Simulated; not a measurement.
# Mg2Al2, PBE: a self-consistent calculation at fixed positions

Program: an electronic-structure code (development build), plane waves with its own PAW datasets. The cell is a known structure type with other elements put in, at an estimated volume. It was generated, and needn't be a real material.

## Input

Lengths are in Å, energies in eV and positions fractional. Keys for the starting density, mixing and convergence are left out.

```yaml
crystal:
  lattice:
    - [4.135938, 0.0, 0.0]
    - [0.0, 4.135938, 0.0]
    - [0.0, 0.0, 3.966166]
  atoms:
    - { symbol: Mg, position: [0.0, 0.5, 0.5] }
    - { symbol: Mg, position: [0.5, 0.0, 0.5] }
    - { symbol: Al, position: [0.0, 0.0, 0.0] }
    - { symbol: Al, position: [0.5, 0.5, 0.0] }
kpoints:
  mp_grid: { grid: [4, 4, 5], shift: [0.5, 0.5, 0.5] }
magnetization:
  spin_polarized: false
scf:
  occupations: { method: cold, width: 0.0179 }
  lower_state_search: "off"
hamiltonian:
  pseudopotentials: { kind: paw }
  xc: pbe
basis:
  ecutwfc: 420
```

## Result

- Free energy: -4922.4186 eV per cell, -1230.6047 eV per atom (its zero depends on the PAW datasets)
- Energy extrapolated to zero smearing: -4922.4186 eV per cell
- Valence electrons: 26
- k-points at the start of the run: 9
- Spin: not polarised

Electrons near each atom are the smooth valence density's integral over a sphere (radii in Å: Mg 1.40, Al 1.40). The spheres may overlap, only waves up to 11 Å⁻¹ are summed, and the values aren't ionic charges.

| Atom | Electrons |
|---|---|
| Mg 1 | 9.15 |
| Mg 2 | 9.15 |
| Al 3 | 2.12 |
| Al 4 | 2.12 |

Long-wave Fourier components of the smooth valence density, as its integral over the cell times exp(-iG·r), in electrons:

| h k l | d, Å | Re | Im |
|---|---|---|---|
| 0 0 1 | 3.966 | -13.5 | 0.00 |
| 1 1 0 | 2.925 | -13.1 | 0.00 |
| 1 -1 0 | 2.925 | -13.1 | 0.00 |
| 1 1 1 | 2.354 | 12.6 | 0.00 |
| 1 1 -1 | 2.354 | 12.6 | 0.00 |
| 1 -1 1 | 2.354 | 12.6 | 0.00 |
| 1 -1 -1 | 2.354 | 12.6 | 0.00 |
| 0 2 0 | 2.068 | 11.4 | 0.00 |
| 2 0 0 | 2.068 | 11.4 | 0.00 |
| 0 0 2 | 1.983 | 11.1 | 0.00 |
| 0 2 1 | 1.834 | -11.2 | 0.00 |
| 0 2 -1 | 1.834 | -11.2 | 0.00 |
| 2 0 1 | 1.834 | -11.2 | 0.00 |
| 2 0 -1 | 1.834 | -11.2 | 0.00 |

This state isn't known to be the ground state.
